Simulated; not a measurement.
# F2H2Ge2Cu2, r2SCAN +U: a self-consistent calculation at fixed positions

Program: an electronic-structure code (development build), plane waves with its own PAW datasets. The cell is a known structure type with other elements put in, at an estimated volume. It was generated, and needn't be a real material.

## Input

Lengths are in Å, energies in eV and positions fractional. Keys for the starting density, mixing and convergence are left out.

```yaml
crystal:
  lattice:
    - [3.66147714, 0.0, 0.0]
    - [-3.66147714, 6.34187178, 0.0]
    - [0.0, 0.0, 4.30928837]
  atoms:
    - { symbol: F, position: [0.0, 0.0, 0.0] }
    - { symbol: F, position: [0.0, 0.5, 0.0] }
    - { symbol: H, position: [0.6667, 0.16665, 0.9056] }
    - { symbol: H, position: [0.6667, 0.66665, 0.9056] }
    - { symbol: Ge, position: [0.3333, 0.33335, 0.4402] }
    - { symbol: Ge, position: [0.3333, 0.83335, 0.4402] }
    - { symbol: Cu, position: [0.6667, 0.16665, 0.5585] }
    - { symbol: Cu, position: [0.6667, 0.66665, 0.5585] }
kpoints:
  mp_grid: { grid: [6, 3, 4], shift: [0.0, 0.0, 0.0] }
magnetization:
  spin_polarized: true
scf:
  occupations: { method: fermi_dirac, width: 0.0168 }
hamiltonian:
  pseudopotentials: { kind: paw }
  xc: r2scan
  hubbard:
    projectors: all-electron-ortho-atomic
    sites: [{ species: Cu, l: d, u_eff: 2.87 }]
basis:
  ecutwfc: 500
```

## Result

- Free energy: -23510.1744 eV per cell, -2938.7718 eV per atom (its zero depends on the PAW datasets)
- Energy extrapolated to zero smearing: -23510.1727 eV per cell
- Valence electrons: 82
- k-points at the start of the run: 38
- Spin: collinear
- Total spin moment of the cell: about 0.5 μB

Electrons near each atom are the smooth valence density's integral over a sphere (radii in Å: F 0.96, H 0.66, Ge 1.40, Cu 1.40). The spheres may overlap, only waves up to 11 Å⁻¹ are summed, and the values aren't ionic charges. The spin moments are the program's own, from other spheres that don't overlap.

| Atom | Electrons | Spin moment, μB |
|---|---|---|
| F 1 | 6.61 | 0.06 |
| F 2 | 6.61 | 0.06 |
| H 3 | 0.59 | 0.04 |
| H 4 | 0.59 | 0.04 |
| Ge 5 | 13.06 | 0.02 |
| Ge 6 | 13.06 | 0.02 |
| Cu 7 | 19.26 | 0.01 |
| Cu 8 | 19.26 | 0.01 |

Long-wave Fourier components of the smooth valence density, as its integral over the cell times exp(-iG·r), in electrons:

| h k l | d, Å | Re | Im |
|---|---|---|---|
| 0 0 1 | 4.309 | -37.9 | 4.54 |
| 0 2 0 | 3.171 | -14.0 | -9.96 |
| 1 0 0 | 3.171 | -14.0 | 9.96 |
| 1 -2 0 | 3.171 | -14.0 | -9.95 |
| 0 2 1 | 2.554 | 44.6 | 4.88 |
| 0 2 -1 | 2.554 | 15.8 | 8.86 |
| 1 0 1 | 2.554 | 15.8 | -8.86 |
| 1 0 -1 | 2.554 | 44.6 | -4.88 |
| 1 -2 1 | 2.554 | 44.6 | 4.87 |
| 1 -2 -1 | 2.554 | 15.8 | 8.86 |
| 0 0 2 | 2.155 | 38.4 | -4.53 |
| 1 2 0 | 1.831 | 42.2 | 0.00 |
| 1 -4 0 | 1.831 | 42.2 | -0.01 |
| 2 -2 0 | 1.831 | 42.2 | -0.01 |

This state isn't known to be the ground state.
